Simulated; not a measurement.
# K2Er2Te4, PBE: a self-consistent calculation at fixed positions

Program: an electronic-structure code (development build), plane waves with its own PAW datasets. The cell is strained, with displaced atoms. It was generated, and needn't be a real material.

## Input

Lengths are in Å, energies in eV and positions fractional. Keys for the starting density, mixing and convergence are left out.

```yaml
crystal:
  lattice:
    - [6.485629, 3.866146, 0.071831]
    - [-2.226279, 3.977695, -0.006517]
    - [0.104065, -2.605515, 7.933897]
  atoms:
    - { symbol: K, position: [0.233689, 0.769303, 0.492858] }
    - { symbol: K, position: [0.75186, 0.373512, 0.536573] }
    - { symbol: Er, position: [0.045253, 0.995764, 0.049432] }
    - { symbol: Er, position: [0.498503, 0.54761, 0.984924] }
    - { symbol: Te, position: [0.11985, 0.344459, 0.759897] }
    - { symbol: Te, position: [0.60063, 0.84418, 0.752436] }
    - { symbol: Te, position: [0.371113, 0.096821, 0.209839] }
    - { symbol: Te, position: [0.840567, 0.567413, 0.228969] }
kpoints:
  mp_grid: { grid: [3, 4, 3], shift: [0.5, 0.5, 0.0] }
magnetization:
  spin_polarized: false
scf:
  occupations: { method: fermi_dirac }
  lower_state_search: "off"
hamiltonian:
  pseudopotentials: { kind: paw }
  xc: pbe
basis:
  ecutwfc: 420
```

## Result

- Free energy: -55175.2700 eV per cell, -6896.9088 eV per atom (its zero depends on the PAW datasets)
- Energy extrapolated to zero smearing: -55174.6495 eV per cell
- Valence electrons: 126
- k-points at the start of the run: 18
- Spin: not polarised

Electrons near each atom are the smooth valence density's integral over a sphere (radii in Å: K 1.40, Er 1.40, Te 1.40). The spheres may overlap, only waves up to 11 Å⁻¹ are summed, and the values aren't ionic charges.

| Atom | Electrons |
|---|---|
| K 1 | 7.89 |
| K 2 | 7.97 |
| Er 3 | 19.96 |
| Er 4 | 19.94 |
| Te 5 | 14.15 |
| Te 6 | 14.23 |
| Te 7 | 14.33 |
| Te 8 | 14.20 |

Long-wave Fourier components of the smooth valence density, as its integral over the cell times exp(-iG·r), in electrons:

| h k l | d, Å | Re | Im |
|---|---|---|---|
| 0 0 1 | 7.941 | 30.5 | -2.22 |
| 1 0 0 | 7.476 | -3.23 | -5.41 |
| 1 0 -1 | 5.862 | -2.82 | 0.13 |
| 1 0 1 | 5.104 | -3.72 | -12.8 |
| 0 1 -1 | 4.384 | 5.23 | 8.79 |
| 0 1 0 | 4.376 | -4.16 | 5.53 |
| 0 0 2 | 3.971 | -2.60 | -15.7 |
| 1 1 -1 | 3.891 | 17.8 | -1.91 |
| 1 -1 0 | 3.797 | 20.0 | -5.46 |
| 1 1 0 | 3.756 | -0.05 | -28.0 |
| 2 0 0 | 3.738 | 17.1 | -10.1 |
| 1 0 -2 | 3.726 | -0.58 | 3.86 |
| 1 -1 1 | 3.681 | -4.97 | 3.60 |
| 2 0 -1 | 3.578 | 0.83 | -9.06 |

This state isn't known to be the ground state.
